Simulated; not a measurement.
# WBr5, PBE: a self-consistent calculation at fixed positions

Program: an electronic-structure code (development build), plane waves with its own PAW datasets. The system is an isolated atom, molecule or cluster in a periodic box.

## Input

Lengths are in Å, energies in eV and positions fractional. Keys for the starting density, mixing and convergence are left out.

```yaml
crystal:
  lattice:
    - [13.154457, 0.0, 0.0]
    - [0.0, 13.154457, 0.0]
    - [0.0, 0.0, 13.154457]
  atoms:
    - { symbol: W, position: [0.5, 0.5, 0.5], spin: 1 }
    - { symbol: Br, position: [0.701851847, 0.5, 0.5] }
    - { symbol: Br, position: [0.399074077, 0.674808827, 0.5] }
    - { symbol: Br, position: [0.399074077, 0.325191173, 0.5] }
    - { symbol: Br, position: [0.5, 0.5, 0.701851847] }
    - { symbol: Br, position: [0.5, 0.5, 0.298148153] }
kpoints:
  mp_grid: { grid: [1, 1, 1], shift: [0.0, 0.0, 0.0] }
magnetization:
  spin_polarized: true
scf:
  occupations: { method: fermi_dirac }
hamiltonian:
  pseudopotentials: { kind: paw }
  xc: pbe
total_charge: 1
basis:
  ecutwfc: 420
```

## Result

- Free energy: -24295.6208 eV per cell, -4049.2701 eV per atom (its zero depends on the PAW datasets)
- Energy extrapolated to zero smearing: -24295.6135 eV per cell
- Valence electrons: 48
- k-points at the start of the run: 1
- Spin: collinear, with every site's spin moment under 0.01 μB

Electrons near each atom are the smooth valence density's integral over a sphere (radii in Å: W 1.40, Br 1.40). The spheres may overlap, only waves up to 11 Å⁻¹ are summed, and the values aren't ionic charges.

| Atom | Electrons |
|---|---|
| W 1 | 11.71 |
| Br 2 | 5.86 |
| Br 3 | 5.86 |
| Br 4 | 5.86 |
| Br 5 | 5.87 |
| Br 6 | 5.87 |

Long-wave Fourier components of the smooth valence density, as its integral over the cell times exp(-iG·r), in electrons:

| h k l | d, Å | Re | Im |
|---|---|---|---|
| 0 0 1 | 13.155 | -36.7 | 0.00 |
| 0 1 0 | 13.155 | -38.8 | 0.00 |
| 1 0 0 | 13.155 | -38.8 | -1.47 |
| 0 1 1 | 9.302 | 28.4 | 0.00 |
| 0 1 -1 | 9.302 | 28.4 | 0.00 |
| 1 0 1 | 9.302 | 28.4 | 1.40 |
| 1 0 -1 | 9.302 | 28.4 | 1.40 |
| 1 1 0 | 9.302 | 31.7 | -2.53 |
| 1 -1 0 | 9.302 | 31.7 | -2.53 |
| 1 1 1 | 7.595 | -22.0 | 2.41 |
| 1 1 -1 | 7.595 | -22.0 | 2.41 |
| 1 -1 1 | 7.595 | -22.0 | 2.41 |
| 1 -1 -1 | 7.595 | -22.0 | 2.41 |
| 0 0 2 | 6.577 | 19.3 | 0.00 |

This state isn't known to be the ground state.
